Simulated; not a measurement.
# HoCo3B2, LDA: a self-consistent calculation at fixed positions

Program: an electronic-structure code (development build), plane waves with its own PAW datasets. The cell matches entry 1510619 of the Crystallography Open Database, at 1.006 times its volume per atom.

## Input

Lengths are in Å, energies in eV and positions fractional. Keys for the starting density, mixing and convergence are left out.

```yaml
crystal:
  lattice:
    - [5.02885092, 0.0, 0.0]
    - [-2.51442546, 4.35511718, 0.0]
    - [0.0, 0.0, 3.02953693]
  atoms:
    - { symbol: Ho, position: [0.0, 0.0, 0.0] }
    - { symbol: Co, position: [0.5, 0.0, 0.5] }
    - { symbol: Co, position: [0.5, 0.5, 0.5] }
    - { symbol: Co, position: [0.0, 0.5, 0.5] }
    - { symbol: B, position: [0.3333, 0.6667, 0.0] }
    - { symbol: B, position: [0.6666, 0.3333, 0.0] }
kpoints:
  mp_grid: { grid: [4, 4, 6], shift: [0.0, 0.0, 0.5] }
magnetization:
  spin_polarized: true
scf:
  occupations: { method: fermi_dirac }
hamiltonian:
  pseudopotentials: { kind: paw }
  xc: lda
basis:
  ecutwfc: 420
```

## Result

- Free energy: -26590.4851 eV per cell, -4431.7475 eV per atom (its zero depends on the PAW datasets)
- Energy extrapolated to zero smearing: -26590.2426 eV per cell
- Valence electrons: 78
- k-points at the start of the run: 21
- Spin: collinear
- Total spin moment of the cell: about 4.0 μB

Electrons near each atom are the smooth valence density's integral over a sphere (radii in Å: Ho 1.40, Co 1.39, B 1.15). The spheres may overlap, only waves up to 11 Å⁻¹ are summed, and the values aren't ionic charges. The spin moments are the program's own, from other spheres that don't overlap.

| Atom | Electrons | Spin moment, μB |
|---|---|---|
| Ho 1 | 18.96 | 3.70 |
| Co 2 | 17.33 | 0.11 |
| Co 3 | 17.33 | 0.11 |
| Co 4 | 17.33 | 0.11 |
| B 5 | 2.94 | -0.01 |
| B 6 | 2.94 | -0.01 |

Long-wave Fourier components of the smooth valence density, as its integral over the cell times exp(-iG·r), in electrons:

| h k l | d, Å | Re | Im |
|---|---|---|---|
| 0 1 0 | 4.355 | -0.09 | 0.00 |
| 1 0 0 | 4.355 | -0.09 | 0.00 |
| 1 -1 0 | 4.355 | -0.09 | 0.00 |
| 0 0 1 | 3.030 | -21.7 | 0.00 |
| 1 1 0 | 2.514 | 2.21 | 0.00 |
| 1 -2 0 | 2.514 | 2.21 | 0.00 |
| 2 -1 0 | 2.514 | 2.21 | 0.00 |
| 0 1 1 | 2.487 | 22.0 | 0.00 |
| 0 1 -1 | 2.487 | 22.0 | 0.00 |
| 1 0 1 | 2.487 | 22.0 | 0.00 |
| 1 0 -1 | 2.487 | 22.0 | 0.00 |
| 1 -1 1 | 2.487 | 22.0 | 0.00 |
| 1 -1 -1 | 2.487 | 22.0 | 0.00 |
| 0 2 0 | 2.178 | 40.2 | 0.00 |

This state isn't known to be the ground state. An open f shell has many self-consistent states, and a run often ends in a higher one.
